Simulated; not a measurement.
# B5Si, a composed functional: a self-consistent calculation at fixed positions

Program: an electronic-structure code (development build), plane waves with its own PAW datasets. The cell is a crystal's, with a point defect. It was generated, and needn't be a real material.

## Input

Lengths are in Å, energies in eV and positions fractional. Keys for the starting density, mixing and convergence are left out.

```yaml
crystal:
  lattice:
    - [4.164982, -0.017479, 0.007057]
    - [-0.017479, 4.115219, 0.00112]
    - [0.007057, 0.00112, 4.132374]
  atoms:
    - { symbol: B, position: [0.204217, 0.489295, 0.530475] }
    - { symbol: B, position: [0.503226, 0.211435, 0.562101] }
    - { symbol: B, position: [0.813873, 0.527773, 0.501576] }
    - { symbol: B, position: [0.491115, 0.733852, 0.531169] }
    - { symbol: B, position: [0.523295, 0.517584, 0.787381] }
    - { symbol: Si, position: [0.99463, 0.986623, 0.981313] }
kpoints:
  mp_grid: { grid: [4, 5, 4], shift: [0.0, 0.0, 0.0] }
magnetization:
  spin_polarized: false
scf:
  occupations: { method: fermi_dirac }
  lower_state_search: "off"
hamiltonian:
  pseudopotentials: { kind: paw }
  xc:
    exchange: { pbe: { weight: 1.0, kappa: 0.561, mu: 0.2335 } }
    correlation: { pbe: { weight: 1.0, beta: 0.0725 } }
basis:
  ecutwfc: 420
```

## Result

- Free energy: -1403.5577 eV per cell, -233.9263 eV per atom (its zero depends on the PAW datasets)
- Energy extrapolated to zero smearing: -1403.5237 eV per cell
- Valence electrons: 19
- k-points at the start of the run: 42
- Spin: not polarised

Electrons near each atom are the smooth valence density's integral over a sphere (radii in Å: B 1.15, Si 1.40). The spheres may overlap, only waves up to 11 Å⁻¹ are summed, and the values aren't ionic charges.

| Atom | Electrons |
|---|---|
| B 1 | 3.55 |
| B 2 | 3.19 |
| B 3 | 3.38 |
| B 4 | 3.84 |
| B 5 | 3.76 |
| Si 6 | 2.52 |

Long-wave Fourier components of the smooth valence density, as its integral over the cell times exp(-iG·r), in electrons:

| h k l | d, Å | Re | Im |
|---|---|---|---|
| 1 0 0 | 4.165 | -2.77 | 0.18 |
| 0 0 1 | 4.132 | -5.57 | 3.72 |
| 0 1 0 | 4.115 | -3.80 | 0.68 |
| 1 -1 0 | 2.940 | 1.29 | 0.04 |
| 1 0 1 | 2.938 | 2.28 | -1.75 |
| 1 0 -1 | 2.929 | 2.20 | 2.14 |
| 0 1 1 | 2.917 | 3.20 | -1.72 |
| 0 1 -1 | 2.915 | 3.01 | 1.21 |
| 1 1 0 | 2.915 | 0.79 | -0.16 |
| 1 -1 1 | 2.398 | 1.03 | 0.63 |
| 1 -1 -1 | 2.393 | 0.97 | -1.06 |
| 1 1 1 | 2.385 | 1.21 | 0.91 |
| 1 1 -1 | 2.379 | 1.32 | -0.79 |
| 2 0 0 | 2.082 | 1.01 | -0.02 |

This state isn't known to be the ground state.
